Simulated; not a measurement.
# Ba2As4Ni2, LDA: a self-consistent calculation at fixed positions

Program: an electronic-structure code (development build), plane waves with its own PAW datasets. The cell is a known structure type with other elements put in, then strained and with its atoms displaced. It was generated, and needn't be a real material.

## Input

Lengths are in Å, energies in eV and positions fractional. Keys for the starting density, mixing and convergence are left out.

```yaml
crystal:
  lattice:
    - [4.098481, -0.066135, 0.001188]
    - [-0.066135, 3.95672, 0.168458]
    - [0.003014, 0.427394, 10.31795]
  atoms:
    - { symbol: Ba, position: [0.230608, 0.303321, 0.24407] }
    - { symbol: Ba, position: [0.719046, 0.757492, 0.776896] }
    - { symbol: As, position: [0.755413, 0.266125, 0.010224] }
    - { symbol: As, position: [0.271337, 0.775959, 0.02653] }
    - { symbol: As, position: [0.74553, 0.73197, 0.329759] }
    - { symbol: As, position: [0.236327, 0.237534, 0.659076] }
    - { symbol: Ni, position: [0.758314, 0.264702, 0.514329] }
    - { symbol: Ni, position: [0.2585, 0.76631, 0.496517] }
kpoints:
  mp_grid: { grid: [5, 5, 2], shift: [0.5, 0.0, 0.0] }
magnetization:
  spin_polarized: false
scf:
  occupations: { method: gaussian, width: 0.0187 }
  lower_state_search: "off"
hamiltonian:
  pseudopotentials: { kind: paw }
  xc: lda
basis:
  ecutwfc: 420
```

## Result

- Free energy: -42202.5070 eV per cell, -5275.3134 eV per atom (its zero depends on the PAW datasets)
- Energy extrapolated to zero smearing: -42202.5056 eV per cell
- Valence electrons: 116
- k-points at the start of the run: 26
- Spin: not polarised

Electrons near each atom are the smooth valence density's integral over a sphere (radii in Å: Ba 1.40, As 1.40, Ni 1.38). The spheres may overlap, only waves up to 11 Å⁻¹ are summed, and the values aren't ionic charges.

| Atom | Electrons |
|---|---|
| Ba 1 | 7.65 |
| Ba 2 | 7.52 |
| As 3 | 13.96 |
| As 4 | 13.99 |
| As 5 | 14.11 |
| As 6 | 14.15 |
| Ni 7 | 17.41 |
| Ni 8 | 17.37 |

Long-wave Fourier components of the smooth valence density, as its integral over the cell times exp(-iG·r), in electrons:

| h k l | d, Å | Re | Im |
|---|---|---|---|
| 0 0 1 | 10.290 | -19.2 | -2.79 |
| 0 0 2 | 5.145 | 31.8 | -7.19 |
| 1 0 0 | 4.097 | -0.90 | 0.06 |
| 0 1 0 | 3.945 | -1.00 | 0.10 |
| 1 0 1 | 3.810 | 5.51 | 1.45 |
| 1 0 -1 | 3.803 | -8.78 | 1.71 |
| 0 1 1 | 3.791 | 13.6 | 4.47 |
| 0 1 -1 | 3.584 | -12.4 | -2.19 |
| 0 0 3 | 3.430 | 11.0 | -1.46 |
| 0 1 2 | 3.266 | -19.0 | -3.36 |
| 1 0 2 | 3.209 | -19.8 | -1.77 |
| 1 0 -2 | 3.201 | 17.8 | 0.45 |
| 0 1 -2 | 3.011 | 21.9 | 0.13 |
| 1 -1 0 | 2.889 | -20.8 | -0.76 |

This state isn't known to be the ground state.
